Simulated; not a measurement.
# I2Na2O4H8, r2SCAN: a self-consistent calculation at fixed positions

Program: an electronic-structure code (development build), plane waves with its own PAW datasets. The cell is strained, with displaced atoms. It was generated, and needn't be a real material.

## Input

Lengths are in Å, energies in eV and positions fractional. Keys for the starting density, mixing and convergence are left out.

```yaml
crystal:
  lattice:
    - [6.029313, -0.048197, -0.057891]
    - [-3.053656, 6.290173, -0.029774]
    - [-1.087489, -3.052862, 6.307718]
  atoms:
    - { symbol: I, position: [0.129575, 0.877772, 0.226899] }
    - { symbol: I, position: [0.869685, 0.123681, 0.777756] }
    - { symbol: Na, position: [0.818593, 0.639223, 0.480816] }
    - { symbol: Na, position: [0.188012, 0.36073, 0.518464] }
    - { symbol: O, position: [0.378223, 0.51198, 0.287628] }
    - { symbol: O, position: [0.618298, 0.487004, 0.709581] }
    - { symbol: O, position: [0.214097, 0.721159, 0.709181] }
    - { symbol: O, position: [0.785932, 0.281899, 0.282216] }
    - { symbol: H, position: [0.371965, 0.842265, 0.72975] }
    - { symbol: H, position: [0.618103, 0.154293, 0.264931] }
    - { symbol: H, position: [0.214558, 0.745112, 0.845973] }
    - { symbol: H, position: [0.786033, 0.257501, 0.148033] }
    - { symbol: H, position: [0.279529, 0.379321, 0.155593] }
    - { symbol: H, position: [0.727944, 0.627558, 0.852721] }
    - { symbol: H, position: [0.341053, 0.631215, 0.282123] }
    - { symbol: H, position: [0.649132, 0.365346, 0.716082] }
kpoints:
  mp_grid: { grid: [4, 3, 3], shift: [0.5, 0.5, 0.5] }
magnetization:
  spin_polarized: false
scf:
  occupations: { method: fermi_dirac }
  lower_state_search: "off"
hamiltonian:
  pseudopotentials: { kind: paw }
  xc: r2scan
basis:
  ecutwfc: 500
```

## Result

- Free energy: -20442.8960 eV per cell, -1277.6810 eV per atom (its zero depends on the PAW datasets)
- Energy extrapolated to zero smearing: -20442.8960 eV per cell
- Valence electrons: 84
- k-points at the start of the run: 18
- Spin: not polarised

Electrons near each atom are the smooth valence density's integral over a sphere (radii in Å: I 1.40, Na 1.40, O 0.95, H 0.66). The spheres may overlap, only waves up to 11 Å⁻¹ are summed, and the values aren't ionic charges.

| Atom | Electrons |
|---|---|
| I 1 | 15.15 |
| I 2 | 15.15 |
| Na 3 | 8.34 |
| Na 4 | 8.34 |
| O 5 | 6.07 |
| O 6 | 6.01 |
| O 7 | 6.13 |
| O 8 | 6.09 |
| H 9 | 1.26 |
| H 10 | 1.07 |
| H 11 | 1.16 |
| H 12 | 1.21 |
| H 13 | 1.16 |
| H 14 | 0.97 |
| H 15 | 1.05 |
| H 16 | 1.06 |

Long-wave Fourier components of the smooth valence density, as its integral over the cell times exp(-iG·r), in electrons:

| h k l | d, Å | Re | Im |
|---|---|---|---|
| 0 0 1 | 6.268 | -15.5 | -0.21 |
| 0 1 0 | 5.609 | -4.20 | -0.10 |
| 0 1 -1 | 5.601 | 6.89 | -0.67 |
| 1 -1 0 | 5.457 | 0.91 | -0.23 |
| 1 0 0 | 5.048 | 18.1 | -0.22 |
| 1 0 -1 | 4.870 | 13.7 | 0.92 |
| 1 -1 1 | 4.218 | -23.2 | 0.52 |
| 1 -1 -1 | 4.021 | 10.8 | 0.62 |
| 0 1 1 | 3.479 | 20.7 | -0.41 |
| 0 1 -2 | 3.473 | -18.1 | -0.44 |
| 1 1 -1 | 3.409 | 10.8 | -0.41 |
| 1 0 1 | 3.386 | -13.5 | 0.47 |
| 1 -2 1 | 3.356 | -22.9 | -0.79 |
| 1 -2 0 | 3.306 | -34.3 | 0.09 |

This state isn't known to be the ground state.
